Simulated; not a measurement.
# CsPb2F6, a composed functional: a self-consistent calculation at fixed positions

Program: an electronic-structure code (development build), plane waves with its own PAW datasets. The cell is a crystal's, with a point defect. It was generated, and needn't be a real material.

## Input

Lengths are in Å, energies in eV and positions fractional. Keys for the starting density, mixing and convergence are left out.

```yaml
crystal:
  lattice:
    - [3.434603, 2.146229, 5.43206]
    - [-3.260285, 2.245453, 5.284439]
    - [0.17309, -3.936266, 5.190657]
  atoms:
    - { symbol: Cs, position: [0.774917, 0.735064, 0.711128] }
    - { symbol: Pb, position: [0.006999, 0.968806, 0.9694] }
    - { symbol: Pb, position: [0.521345, 0.466231, 0.493537] }
    - { symbol: F, position: [0.809155, 0.717708, 0.245324] }
    - { symbol: F, position: [0.265985, 0.817893, 0.675553] }
    - { symbol: F, position: [0.646229, 0.237262, 0.808445] }
    - { symbol: F, position: [0.825435, 0.224023, 0.280372] }
    - { symbol: F, position: [0.209389, 0.268146, 0.737045] }
    - { symbol: F, position: [0.26388, 0.713881, 0.227483] }
kpoints:
  mp_grid: { grid: [3, 3, 3], shift: [0.5, 0.0, 0.0] }
magnetization:
  spin_polarized: false
scf:
  occupations: { method: methfessel_paxton, width: 0.0836 }
  lower_state_search: "off"
hamiltonian:
  pseudopotentials: { kind: paw }
  xc: { exchange: r2scan, correlation: pbesol }
basis:
  ecutwfc: 500
```

## Result

- Free energy: -34438.2200 eV per cell, -3826.4689 eV per atom (its zero depends on the PAW datasets)
- Energy extrapolated to zero smearing: -34438.2202 eV per cell
- Valence electrons: 79
- k-points at the start of the run: 14
- Spin: not polarised

Electrons near each atom are the smooth valence density's integral over a sphere (radii in Å: Cs 1.40, Pb 1.40, F 0.96). The spheres may overlap, only waves up to 11 Å⁻¹ are summed, and the values aren't ionic charges.

| Atom | Electrons |
|---|---|
| Cs 1 | 6.68 |
| Pb 2 | 11.75 |
| Pb 3 | 11.74 |
| F 4 | 6.68 |
| F 5 | 6.72 |
| F 6 | 6.69 |
| F 7 | 6.70 |
| F 8 | 6.66 |
| F 9 | 6.66 |

Long-wave Fourier components of the smooth valence density, as its integral over the cell times exp(-iG·r), in electrons:

| h k l | d, Å | Re | Im |
|---|---|---|---|
| 0 0 1 | 5.606 | -2.97 | 6.61 |
| 1 0 0 | 5.563 | 2.94 | 4.73 |
| 0 1 0 | 5.546 | 0.23 | 5.18 |
| 1 1 1 | 5.292 | -0.42 | -2.84 |
| 1 1 0 | 4.987 | 25.3 | 2.93 |
| 1 0 1 | 4.788 | 25.6 | -3.80 |
| 0 1 1 | 4.540 | 26.0 | 6.14 |
| 0 1 -1 | 3.533 | 7.07 | -4.72 |
| 1 0 -1 | 3.438 | 6.81 | 4.99 |
| 2 1 1 | 3.380 | 9.76 | -9.31 |
| 1 -1 0 | 3.344 | 8.90 | -6.30 |
| 1 2 1 | 3.283 | 6.15 | 16.7 |
| 1 1 2 | 3.247 | 8.46 | 6.92 |
| 1 1 -1 | 3.038 | 0.42 | 7.97 |

This state isn't known to be the ground state.
